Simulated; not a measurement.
# PbOLi3, PBE: a self-consistent calculation at fixed positions

Program: an electronic-structure code (development build), plane waves with its own PAW datasets. The cell is a known structure type with other elements put in, then strained and with its atoms displaced. It was generated, and needn't be a real material.

## Input

Lengths are in Å, energies in eV and positions fractional. Keys for the starting density, mixing and convergence are left out.

```yaml
crystal:
  lattice:
    - [4.228182, -0.00066, -0.003917]
    - [-0.00066, 4.220499, 0.009681]
    - [-0.003917, 0.009681, 4.230667]
  atoms:
    - { symbol: Pb, position: [0.007736, 0.023538, 0.970724] }
    - { symbol: O, position: [0.494666, 0.469931, 0.488761] }
    - { symbol: Li, position: [0.068254, 0.501305, 0.494011] }
    - { symbol: Li, position: [0.564944, 0.019143, 0.531786] }
    - { symbol: Li, position: [0.549834, 0.524552, 0.99397] }
kpoints:
  mp_grid: { grid: [4, 4, 4], shift: [0.0, 0.0, 0.0] }
magnetization:
  spin_polarized: false
scf:
  occupations: { method: fermi_dirac, width: 0.0367 }
  lower_state_search: "off"
hamiltonian:
  pseudopotentials: { kind: paw }
  xc: pbe
basis:
  ecutwfc: 420
```

## Result

- Free energy: -13089.5219 eV per cell, -2617.9044 eV per atom (its zero depends on the PAW datasets)
- Energy extrapolated to zero smearing: -13089.5165 eV per cell
- Valence electrons: 29
- k-points at the start of the run: 36
- Spin: not polarised

Electrons near each atom are the smooth valence density's integral over a sphere (radii in Å: Pb 1.40, O 0.95, Li 1.40). The spheres may overlap, only waves up to 11 Å⁻¹ are summed, and the values aren't ionic charges.

| Atom | Electrons |
|---|---|
| Pb 1 | 12.05 |
| O 2 | 5.54 |
| Li 3 | 3.25 |
| Li 4 | 3.06 |
| Li 5 | 2.88 |

Long-wave Fourier components of the smooth valence density, as its integral over the cell times exp(-iG·r), in electrons:

| h k l | d, Å | Re | Im |
|---|---|---|---|
| 0 0 1 | 4.231 | 2.23 | 1.88 |
| 1 0 0 | 4.228 | 2.42 | -0.02 |
| 0 1 0 | 4.221 | 2.32 | -2.38 |
| 0 1 1 | 2.995 | 10.1 | 2.31 |
| 1 0 -1 | 2.993 | 10.2 | -0.78 |
| 1 0 1 | 2.988 | 9.88 | 1.66 |
| 1 -1 0 | 2.987 | 10.2 | 1.04 |
| 1 1 0 | 2.987 | 10.1 | 0.47 |
| 0 1 -1 | 2.981 | 9.68 | -1.76 |
| 1 -1 -1 | 2.446 | 6.83 | -0.84 |
| 1 1 1 | 2.442 | 6.39 | -3.63 |
| 1 1 -1 | 2.438 | 6.09 | -4.84 |
| 1 -1 1 | 2.435 | 6.38 | 0.35 |
| 0 0 2 | 2.115 | 12.0 | 1.78 |

This state isn't known to be the ground state.
